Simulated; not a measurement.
# BCeIr3, r2SCAN with spin-orbit coupling: a self-consistent calculation at fixed positions

Program: an electronic-structure code (development build), plane waves with its own PAW datasets. The cell is a known structure type with other elements put in, then strained and with its atoms displaced. It was generated, and needn't be a real material.

## Input

Lengths are in Å, energies in eV and positions fractional. Keys for the starting density, mixing and convergence are left out.

```yaml
crystal:
  lattice:
    - [4.19415, 0.077672, -0.020306]
    - [0.077672, 4.326981, 0.188386]
    - [-0.020306, 0.188386, 4.028048]
  atoms:
    - { symbol: B, position: [0.495119, 0.501118, 0.499804] }
    - { symbol: Ce, position: [0.989086, 0.000233, 0.996393], spin: 1, spin_axis: [-0.00504, 0.04672, 0.9989] }
    - { symbol: Ir, position: [0.995579, 0.499882, 0.501705], spin: 1, spin_axis: [-0.00504, 0.04672, 0.9989] }
    - { symbol: Ir, position: [0.504517, 0.004229, 0.502384], spin: 1, spin_axis: [-0.00504, 0.04672, 0.9989] }
    - { symbol: Ir, position: [0.497792, 0.505088, 0.004509], spin: 1, spin_axis: [-0.00504, 0.04672, 0.9989] }
kpoints:
  mp_grid: { grid: [4, 4, 5], shift: [0.0, 0.0, 0.5] }
magnetization:
  noncollinear: true
  spin_orbit: true
scf:
  occupations: { method: cold, width: 0.1333 }
hamiltonian:
  pseudopotentials: { kind: paw_fr }
  xc: r2scan
basis:
  ecutwfc: 500
```

## Result

- Free energy: -42505.8477 eV per cell, -8501.1695 eV per atom (its zero depends on the PAW datasets)
- Energy extrapolated to zero smearing: -42505.8473 eV per cell
- Valence electrons: 66
- k-points at the start of the run: 80
- Spin: spinor wavefunctions
- Total spin moment of the cell: about (0.0, 0.0, 0.0) μB

Electrons near each atom are the smooth valence density's integral over a sphere (radii in Å: B 1.15, Ce 1.40, Ir 1.40). The spheres may overlap, only waves up to 11 Å⁻¹ are summed, and the values aren't ionic charges. The spin moments are the program's own, under a smooth weight round each atom that overlaps its neighbours', so an atom can show some of a neighbour's spin and they needn't add up to the total.

| Atom | Electrons | Spin moment (x, y, z), μB |
|---|---|---|
| B 1 | 3.76 | 0.00, 0.00, 0.00 |
| Ce 2 | 9.56 | 0.00, 0.00, 0.01 |
| Ir 3 | 16.30 | 0.00, 0.00, 0.00 |
| Ir 4 | 16.25 | 0.00, 0.00, 0.00 |
| Ir 5 | 16.41 | 0.00, 0.00, 0.00 |

Long-wave Fourier components of the smooth valence density, as its integral over the cell times exp(-iG·r), in electrons:

| h k l | d, Å | Re | Im |
|---|---|---|---|
| 0 1 0 | 4.311 | -7.69 | 0.06 |
| 1 0 0 | 4.192 | -7.68 | 0.98 |
| 0 0 1 | 4.016 | -7.57 | 0.12 |
| 0 1 1 | 3.081 | -4.07 | 1.05 |
| 1 1 0 | 3.063 | -4.12 | 0.45 |
| 1 -1 0 | 2.951 | -4.21 | 0.57 |
| 1 0 -1 | 2.918 | -4.14 | -0.68 |
| 1 0 1 | 2.882 | -4.18 | 0.00 |
| 0 1 -1 | 2.814 | -4.21 | 0.14 |
| 1 1 1 | 2.503 | 26.3 | -0.56 |
| 1 -1 -1 | 2.462 | 25.7 | 1.10 |
| 1 1 -1 | 2.373 | 24.3 | 0.17 |
| 1 -1 1 | 2.302 | 23.1 | 0.30 |
| 0 2 0 | 2.156 | 22.0 | -0.77 |

This state isn't known to be the ground state. An open f shell has many self-consistent states, and a run often ends in a higher one.
